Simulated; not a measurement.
# CaMg2Tl2, a composed functional: a self-consistent calculation at fixed positions

Program: an electronic-structure code (development build), plane waves with its own PAW datasets. The cell is a known structure type with other elements put in, at an estimated volume. It was generated, and needn't be a real material.

## Input

Lengths are in Å, energies in eV and positions fractional. Keys for the starting density, mixing and convergence are left out.

```yaml
crystal:
  lattice:
    - [4.698495, 0.0, 0.0]
    - [-2.349247, 4.069017, 0.0]
    - [0.0, 0.0, 7.642616]
  atoms:
    - { symbol: Ca, position: [0.0, 0.0, 0.0] }
    - { symbol: Mg, position: [0.3333, 0.6667, 0.6315] }
    - { symbol: Mg, position: [0.6667, 0.3333, 0.3685] }
    - { symbol: Tl, position: [0.3333, 0.6667, 0.246] }
    - { symbol: Tl, position: [0.6667, 0.3333, 0.754] }
kpoints:
  mp_grid: { grid: [3, 3, 1], shift: [0, 0, 0] }
magnetization:
  spin_polarized: false
scf:
  occupations: { method: fermi_dirac, width: 0.0213 }
hamiltonian:
  pseudopotentials: { kind: paw }
  xc: { exchange: pbe, correlation: pbe, exx: { coeff: 0.193 } }
basis:
  ecutwfc: 420
```

## Result

The hybrid ran on the mesh above. Its free energy and density were then corrected to a 5×5×3 mesh, by adding the change that a PBE run showed between the two meshes.

- Free energy: -28555.1643 eV per cell, -5711.0329 eV per atom (its zero depends on the PAW datasets)
- Valence electrons: 56
- k-points at the start of the run: 4
- Spin: not polarised

Electrons near each atom are the smooth valence density's integral over a sphere (radii in Å: Ca 1.40, Mg 1.40, Tl 1.40). The spheres may overlap, only waves up to 11 Å⁻¹ are summed, and the values aren't ionic charges.

| Atom | Electrons |
|---|---|
| Ca 1 | 8.32 |
| Mg 2 | 8.89 |
| Mg 3 | 8.89 |
| Tl 4 | 11.41 |
| Tl 5 | 11.41 |

Long-wave Fourier components of the smooth valence density, as its integral over the cell times exp(-iG·r), in electrons:

| h k l | d, Å | Re | Im |
|---|---|---|---|
| 0 0 1 | 7.643 | -3.18 | 0.00 |
| 0 1 0 | 4.069 | -10.1 | 0.00 |
| 1 0 0 | 4.069 | -10.1 | 0.00 |
| 1 -1 0 | 4.069 | -10.1 | 0.00 |
| 0 0 2 | 3.821 | -11.9 | 0.00 |
| 0 1 1 | 3.592 | 15.7 | 0.00 |
| 0 1 -1 | 3.592 | 6.72 | 0.00 |
| 1 0 1 | 3.592 | 6.72 | 0.00 |
| 1 0 -1 | 3.592 | 15.7 | 0.00 |
| 1 -1 1 | 3.592 | 15.7 | 0.00 |
| 1 -1 -1 | 3.592 | 6.72 | 0.00 |
| 0 1 2 | 2.785 | 24.4 | 0.00 |
| 0 1 -2 | 2.785 | -0.23 | 0.00 |
| 1 0 2 | 2.785 | -0.23 | 0.00 |

This state isn't known to be the ground state.
